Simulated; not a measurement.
# GdS2Rb, a composed functional: a self-consistent calculation at fixed positions

Program: an electronic-structure code (development build), plane waves with its own PAW datasets. The cell is strained, with displaced atoms. It was generated, and needn't be a real material.

## Input

Lengths are in Å, energies in eV and positions fractional. Keys for the starting density, mixing and convergence are left out.

```yaml
crystal:
  lattice:
    - [2.251551, 3.546081, 0.047329]
    - [-2.12163, 3.471071, 0.003871]
    - [-2.084225, 1.186918, 7.708229]
  atoms:
    - { symbol: Gd, position: [0.492759, 0.002139, 0.495018], spin: 7.0 }
    - { symbol: S, position: [0.237473, 0.523518, 0.686696] }
    - { symbol: S, position: [0.759708, 0.464489, 0.31318] }
    - { symbol: Rb, position: [0.003994, 0.015939, 0.999749] }
kpoints:
  mp_grid: { grid: [3, 3, 1], shift: [0, 0, 0] }
magnetization:
  spin_polarized: true
scf:
  occupations: { method: fermi_dirac }
hamiltonian:
  pseudopotentials: { kind: paw }
  xc: { preset: r2scan0, exx: 0.18 }
basis:
  ecutwfc: 500
```

## Result

The hybrid ran on the mesh above. Its free energy and density were then corrected to a 5×5×3 mesh, by adding the change that an r2SCAN run showed between the two meshes.

- Free energy: -14442.3486 eV per cell, -3610.5871 eV per atom (its zero depends on the PAW datasets)
- Valence electrons: 39
- k-points at the start of the run: 5
- Spin: collinear
- Total spin moment of the cell: about 7.0 μB

Electrons near each atom are the smooth valence density's integral over a sphere (radii in Å: Gd 1.40, S 1.32, Rb 1.40). The spheres may overlap, only waves up to 11 Å⁻¹ are summed, and the values aren't ionic charges. The spin moments are the program's own, from other spheres that don't overlap.

| Atom | Electrons | Spin moment, μB |
|---|---|---|
| Gd 1 | 15.54 | 6.99 |
| S 2 | 5.39 | -0.04 |
| S 3 | 5.41 | -0.04 |
| Rb 4 | 7.47 | 0.00 |

Long-wave Fourier components of the smooth valence density, as its integral over the cell times exp(-iG·r), in electrons:

| h k l | d, Å | Re | Im |
|---|---|---|---|
| 0 0 1 | 7.720 | -12.6 | -0.48 |
| 0 0 2 | 3.860 | 12.4 | 0.78 |
| 1 0 0 | 3.735 | -6.29 | -0.68 |
| 0 1 1 | 3.602 | -5.20 | -0.65 |
| 1 0 -1 | 3.559 | 10.2 | -0.02 |
| 0 1 0 | 3.492 | 9.81 | -0.91 |
| 1 1 0 | 3.460 | -5.78 | -0.95 |
| 1 1 1 | 3.369 | 9.82 | -0.17 |
| 1 0 1 | 3.195 | 20.8 | 0.78 |
| 0 1 2 | 3.075 | 19.5 | 0.28 |
| 1 1 -1 | 2.981 | 19.0 | -0.30 |
| 1 0 -2 | 2.889 | -2.72 | 0.08 |
| 0 1 -1 | 2.881 | -3.32 | 0.15 |
| 1 1 2 | 2.815 | -3.01 | -1.26 |

This state isn't known to be the ground state.
